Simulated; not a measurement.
# Sn2Se8Cu4Ba2, PBE: a self-consistent calculation at fixed positions

Program: an electronic-structure code (development build), plane waves with its own PAW datasets. The cell is strained, with displaced atoms. It was generated, and needn't be a real material.

## Input

Lengths are in Å, energies in eV and positions fractional. Keys for the starting density, mixing and convergence are left out.

```yaml
crystal:
  lattice:
    - [-11.130222, -0.15749, 0.164351]
    - [-0.129173, -5.585553, 3.397533]
    - [0.029565, 5.521334, 3.290734]
  atoms:
    - { symbol: Sn, position: [0.754233, 0.453789, 0.721536] }
    - { symbol: Sn, position: [0.246811, 0.738315, 0.443133] }
    - { symbol: Se, position: [0.748517, 0.115154, 0.333566] }
    - { symbol: Se, position: [0.252117, 0.33002, 0.100041] }
    - { symbol: Se, position: [0.748847, 0.819905, 0.697561] }
    - { symbol: Se, position: [0.252001, 0.689902, 0.802497] }
    - { symbol: Se, position: [0.927985, 0.507137, 0.005223] }
    - { symbol: Se, position: [0.072834, 0.991009, 0.489614] }
    - { symbol: Se, position: [0.576224, 0.49978, 0.987458] }
    - { symbol: Se, position: [0.428662, 0.010322, 0.50519] }
    - { symbol: Cu, position: [0.872327, 0.805362, 0.36644] }
    - { symbol: Cu, position: [0.129621, 0.380179, 0.81554] }
    - { symbol: Cu, position: [0.637906, 0.796346, 0.378307] }
    - { symbol: Cu, position: [0.366494, 0.379506, 0.829367] }
    - { symbol: Ba, position: [0.991883, 0.019982, 0.01489] }
    - { symbol: Ba, position: [0.508773, 0.003151, 0.011533] }
kpoints:
  mp_grid: { grid: [2, 3, 3], shift: [0.5, 0.5, 0.0] }
magnetization:
  spin_polarized: false
scf:
  occupations: { method: fermi_dirac }
  lower_state_search: "off"
hamiltonian:
  pseudopotentials: { kind: paw }
  xc: pbe
basis:
  ecutwfc: 420
```

## Result

- Free energy: -94211.9812 eV per cell, -5888.2488 eV per atom (its zero depends on the PAW datasets)
- Energy extrapolated to zero smearing: -94211.9794 eV per cell
- Valence electrons: 252
- k-points at the start of the run: 9
- Spin: not polarised

Electrons near each atom are the smooth valence density's integral over a sphere (radii in Å: Sn 1.40, Se 1.40, Cu 1.40, Ba 1.40). The spheres may overlap, only waves up to 11 Å⁻¹ are summed, and the values aren't ionic charges.

| Atom | Electrons |
|---|---|
| Sn 1 | 12.40 |
| Sn 2 | 12.39 |
| Se 3 | 15.16 |
| Se 4 | 15.15 |
| Se 5 | 15.23 |
| Se 6 | 15.17 |
| Se 7 | 15.18 |
| Se 8 | 15.19 |
| Se 9 | 15.10 |
| Se 10 | 15.08 |
| Cu 11 | 18.66 |
| Cu 12 | 18.56 |
| Cu 13 | 18.57 |
| Cu 14 | 18.70 |
| Ba 15 | 7.34 |
| Ba 16 | 7.35 |

Long-wave Fourier components of the smooth valence density, as the integral over the cell of the density times exp(-iG·r), in electrons:

| h k l | d, Å | Re | Im |
|---|---|---|---|
| 1 0 0 | 11.123 | 1.27 | 1.46 |
| 0 1 0 | 5.775 | -7.77 | 21.2 |
| 0 0 1 | 5.681 | -3.44 | 18.9 |
| 2 0 0 | 5.562 | -37.8 | -0.11 |
| 0 1 -1 | 5.551 | -85.5 | -1.23 |
| 1 1 0 | 5.211 | -30.0 | 22.6 |
| 1 0 1 | 5.081 | 28.6 | -25.1 |
| 1 -1 0 | 5.044 | 30.0 | 18.6 |
| 1 0 -1 | 5.038 | -30.2 | -19.1 |
| 1 1 -1 | 5.023 | -12.4 | 3.98 |
| 1 -1 1 | 4.912 | 8.68 | 2.82 |
| 2 1 0 | 4.088 | 19.8 | -12.3 |
| 2 0 1 | 3.995 | 19.0 | -10.2 |
| 2 1 -1 | 3.985 | -35.0 | 1.17 |

This state isn't known to be the ground state.
